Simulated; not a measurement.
# Ga2Pt2Cd2, r2SCAN with spin-orbit coupling: a self-consistent calculation at fixed positions

Program: an electronic-structure code (development build), plane waves with its own PAW datasets. The cell is a known structure type with other elements put in, at an estimated volume. It was generated, and needn't be a real material.

## Input

Lengths are in Å, energies in eV and positions fractional. Keys for the starting density, mixing and convergence are left out.

```yaml
crystal:
  lattice:
    - [4.657996, 0.0, 0.0]
    - [-2.328998, 4.033945, 0.0]
    - [0.0, 0.0, 6.001152]
  atoms:
    - { symbol: Ga, position: [0.3333, 0.6667, 0.75] }
    - { symbol: Ga, position: [0.6666, 0.3333, 0.25] }
    - { symbol: Pt, position: [0.3333, 0.6667, 0.25] }
    - { symbol: Pt, position: [0.6666, 0.3333, 0.75] }
    - { symbol: Cd, position: [0.0, 0.0, 0.0] }
    - { symbol: Cd, position: [0.0, 0.0, 0.5] }
kpoints:
  mp_grid: { grid: [5, 5, 3], shift: [0.0, 0.0, 0.5] }
magnetization:
  noncollinear: true
  spin_orbit: true
scf:
  occupations: { method: fermi_dirac }
hamiltonian:
  pseudopotentials: { kind: paw_fr }
  xc: r2scan
basis:
  ecutwfc: 500
```

## Result

- Free energy: -49121.2127 eV per cell, -8186.8688 eV per atom (its zero depends on the PAW datasets)
- Energy extrapolated to zero smearing: -49121.1820 eV per cell
- Valence electrons: 102
- k-points at the start of the run: 18
- Spin: spinor wavefunctions, with every site's spin moment under 0.01 μB

Electrons near each atom are the smooth valence density's integral over a sphere (radii in Å: Ga 1.40, Pt 1.40, Cd 1.40). The spheres may overlap, only waves up to 11 Å⁻¹ are summed, and the values aren't ionic charges.

| Atom | Electrons |
|---|---|
| Ga 1 | 11.90 |
| Ga 2 | 11.90 |
| Pt 3 | 16.90 |
| Pt 4 | 16.90 |
| Cd 5 | 18.65 |
| Cd 6 | 18.65 |

Long-wave Fourier components of the smooth valence density, as its integral over the cell times exp(-iG·r), in electrons:

| h k l | d, Å | Re | Im |
|---|---|---|---|
| 0 1 0 | 4.034 | 7.62 | 0.00 |
| 1 0 0 | 4.034 | 7.61 | -0.01 |
| 1 -1 0 | 4.034 | 7.61 | -0.01 |
| 0 1 1 | 3.348 | 4.13 | 0.00 |
| 0 1 -1 | 3.348 | -4.13 | 0.00 |
| 1 0 1 | 3.348 | -4.13 | 0.00 |
| 1 0 -1 | 3.348 | 4.13 | 0.00 |
| 1 -1 1 | 3.348 | 4.13 | 0.00 |
| 1 -1 -1 | 3.348 | -4.13 | 0.00 |
| 0 0 2 | 3.001 | -13.0 | 0.00 |
| 0 1 2 | 2.408 | 38.9 | 0.00 |
| 0 1 -2 | 2.408 | 38.9 | 0.00 |
| 1 0 2 | 2.408 | 38.9 | 0.01 |
| 1 0 -2 | 2.408 | 38.9 | 0.01 |

This state isn't known to be the ground state.
